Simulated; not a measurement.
# SrPdSn3, PBE: a self-consistent calculation at fixed positions

Program: an electronic-structure code (development build), plane waves with its own PAW datasets. The cell is strained, with displaced atoms. It was generated, and needn't be a real material.

## Input

Lengths are in Å, energies in eV and positions fractional. Keys for the starting density, mixing and convergence are left out.

```yaml
crystal:
  lattice:
    - [-0.006556, 4.798243, -0.00412]
    - [4.780916, -0.006556, 0.004001]
    - [2.38249, 2.400673, -5.620307]
  atoms:
    - { symbol: Sr, position: [0.061115, 0.071365, 0.947419] }
    - { symbol: Pd, position: [0.637363, 0.674727, 0.724108] }
    - { symbol: Sn, position: [0.778238, 0.197853, 0.47786] }
    - { symbol: Sn, position: [0.265398, 0.729659, 0.52082] }
    - { symbol: Sn, position: [0.450313, 0.42491, 0.159103] }
kpoints:
  mp_grid: { grid: [4, 4, 3], shift: [0.0, 0.5, 0.5] }
magnetization:
  spin_polarized: false
scf:
  occupations: { method: fermi_dirac }
  lower_state_search: "off"
hamiltonian:
  pseudopotentials: { kind: paw }
  xc: pbe
basis:
  ecutwfc: 420
```

## Result

- Free energy: -28591.5038 eV per cell, -5718.3008 eV per atom (its zero depends on the PAW datasets)
- Energy extrapolated to zero smearing: -28591.4700 eV per cell
- Valence electrons: 70
- k-points at the start of the run: 24
- Spin: not polarised

Electrons near each atom are the smooth valence density's integral over a sphere (radii in Å: Sr 1.40, Pd 1.40, Sn 1.40). The spheres may overlap, only waves up to 11 Å⁻¹ are summed, and the values aren't ionic charges.

| Atom | Electrons |
|---|---|
| Sr 1 | 8.02 |
| Pd 2 | 17.61 |
| Sn 3 | 12.40 |
| Sn 4 | 12.32 |
| Sn 5 | 12.37 |

Long-wave Fourier components of the smooth valence density, as its integral over the cell times exp(-iG·r), in electrons:

| h k l | d, Å | Re | Im |
|---|---|---|---|
| 0 0 1 | 5.620 | -12.2 | 8.14 |
| 1 0 1 | 4.416 | -9.11 | -5.09 |
| 1 0 0 | 4.410 | -12.7 | 5.27 |
| 0 1 0 | 4.402 | -8.15 | 5.80 |
| 0 1 1 | 4.397 | -19.2 | -5.24 |
| 1 -1 0 | 3.391 | 9.79 | 8.27 |
| 1 1 1 | 3.382 | 8.13 | -8.99 |
| 1 0 2 | 2.956 | 11.6 | 3.81 |
| 0 1 -1 | 2.951 | 14.0 | -7.57 |
| 1 0 -1 | 2.951 | 8.40 | -4.36 |
| 0 1 2 | 2.947 | 17.9 | 2.30 |
| 1 -1 1 | 2.907 | 17.6 | -0.66 |
| 1 -1 -1 | 2.901 | 24.5 | -12.1 |
| 1 1 2 | 2.898 | 22.7 | 4.64 |

This state isn't known to be the ground state.
